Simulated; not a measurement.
# Zr4Ge4Te16, a composed functional: a self-consistent calculation at fixed positions

Program: an electronic-structure code (development build), plane waves with its own PAW datasets. The cell is disordered. It was generated, and needn't be a real material.

## Input

Lengths are in Å, energies in eV and positions fractional. Keys for the starting density, mixing and convergence are left out.

```yaml
crystal:
  lattice:
    - [8.713265, -0.73232, 1.675025]
    - [-1.741576, 9.172629, -2.522511]
    - [-1.433583, 1.759865, 8.483299]
  atoms:
    - { symbol: Zr, position: [0.193404, 0.49359, 0.6412] }
    - { symbol: Zr, position: [0.97139, 0.213928, 0.377878] }
    - { symbol: Zr, position: [0.557692, 0.68943, 0.444135] }
    - { symbol: Zr, position: [0.593217, 0.139279, 0.196738] }
    - { symbol: Ge, position: [0.217916, 0.079806, 0.212792] }
    - { symbol: Ge, position: [0.316404, 0.846925, 0.315958] }
    - { symbol: Ge, position: [0.954631, 0.507658, 0.912566] }
    - { symbol: Ge, position: [0.526463, 0.770988, 0.095435] }
    - { symbol: Te, position: [0.712478, 0.362892, 0.528143] }
    - { symbol: Te, position: [0.96645, 0.866573, 0.381334] }
    - { symbol: Te, position: [0.408545, 0.902471, 0.838093] }
    - { symbol: Te, position: [0.706269, 0.604054, 0.763497] }
    - { symbol: Te, position: [0.975156, 0.890221, 0.733375] }
    - { symbol: Te, position: [0.283551, 0.048264, 0.56832] }
    - { symbol: Te, position: [0.158462, 0.536561, 0.234356] }
    - { symbol: Te, position: [0.917269, 0.194278, 0.754859] }
    - { symbol: Te, position: [0.799209, 0.591823, 0.185449] }
    - { symbol: Te, position: [0.623551, 0.031086, 0.565645] }
    - { symbol: Te, position: [0.104585, 0.807171, 0.031747] }
    - { symbol: Te, position: [0.218509, 0.153567, 0.890314] }
    - { symbol: Te, position: [0.866285, 0.004709, 0.042619] }
    - { symbol: Te, position: [0.577329, 0.233848, 0.835563] }
    - { symbol: Te, position: [0.405921, 0.475332, 0.952113] }
    - { symbol: Te, position: [0.384517, 0.336298, 0.39814] }
kpoints:
  mp_grid: { grid: [2, 2, 2], shift: [0.5, 0.0, 0.0] }
magnetization:
  spin_polarized: false
scf:
  occupations: { method: fermi_dirac }
  lower_state_search: "off"
hamiltonian:
  pseudopotentials: { kind: paw }
  xc: { exchange: { pbe: 0.52, b88: 0.48 }, correlation: pbe }
basis:
  ecutwfc: 420
```

## Result

- Free energy: -145796.6188 eV per cell, -6074.8591 eV per atom (its zero depends on the PAW datasets)
- Energy extrapolated to zero smearing: -145796.2305 eV per cell
- Valence electrons: 360
- k-points at the start of the run: 4
- Spin: not polarised

Electrons near each atom are the smooth valence density's integral over a sphere (radii in Å: Zr 1.40, Ge 1.40, Te 1.40). The spheres may overlap, only waves up to 11 Å⁻¹ are summed, and the values aren't ionic charges.

| Atom | Electrons |
|---|---|
| Zr 1 | 9.67 |
| Zr 2 | 9.71 |
| Zr 3 | 9.68 |
| Zr 4 | 9.67 |
| Ge 5 | 12.73 |
| Ge 6 | 12.66 |
| Ge 7 | 12.56 |
| Ge 8 | 12.55 |
| Te 9 | 14.01 |
| Te 10 | 14.01 |
| Te 11 | 13.99 |
| Te 12 | 14.00 |
| Te 13 | 14.02 |
| Te 14 | 14.04 |
| Te 15 | 13.96 |
| Te 16 | 14.01 |
| Te 17 | 13.95 |
| Te 18 | 14.06 |
| Te 19 | 14.02 |
| Te 20 | 14.04 |
| Te 21 | 14.02 |
| Te 22 | 14.03 |
| Te 23 | 13.96 |
| Te 24 | 14.01 |

Long-wave Fourier components of the smooth valence density, as its integral over the cell times exp(-iG·r), in electrons:

| h k l | d, Å | Re | Im |
|---|---|---|---|
| 0 1 0 | 9.211 | 29.1 | -2.54 |
| 0 0 1 | 8.777 | 11.6 | 5.41 |
| 1 0 0 | 8.483 | 1.24 | -10.2 |
| 1 -1 0 | 7.471 | 8.39 | -29.1 |
| 0 1 -1 | 6.459 | -32.3 | 16.9 |
| 0 1 1 | 6.254 | 19.6 | 25.6 |
| 1 0 -1 | 6.114 | 33.6 | -3.95 |
| 1 0 1 | 6.086 | -9.44 | -9.24 |
| 1 -1 1 | 5.752 | 7.28 | -0.98 |
| 1 -1 -1 | 5.628 | -0.77 | 1.44 |
| 1 1 0 | 5.468 | 8.73 | -9.62 |
| 1 1 -1 | 4.688 | -8.99 | -1.02 |
| 1 -2 0 | 4.687 | -2.16 | -14.0 |
| 0 2 0 | 4.605 | 23.3 | -6.11 |

This state isn't known to be the ground state.
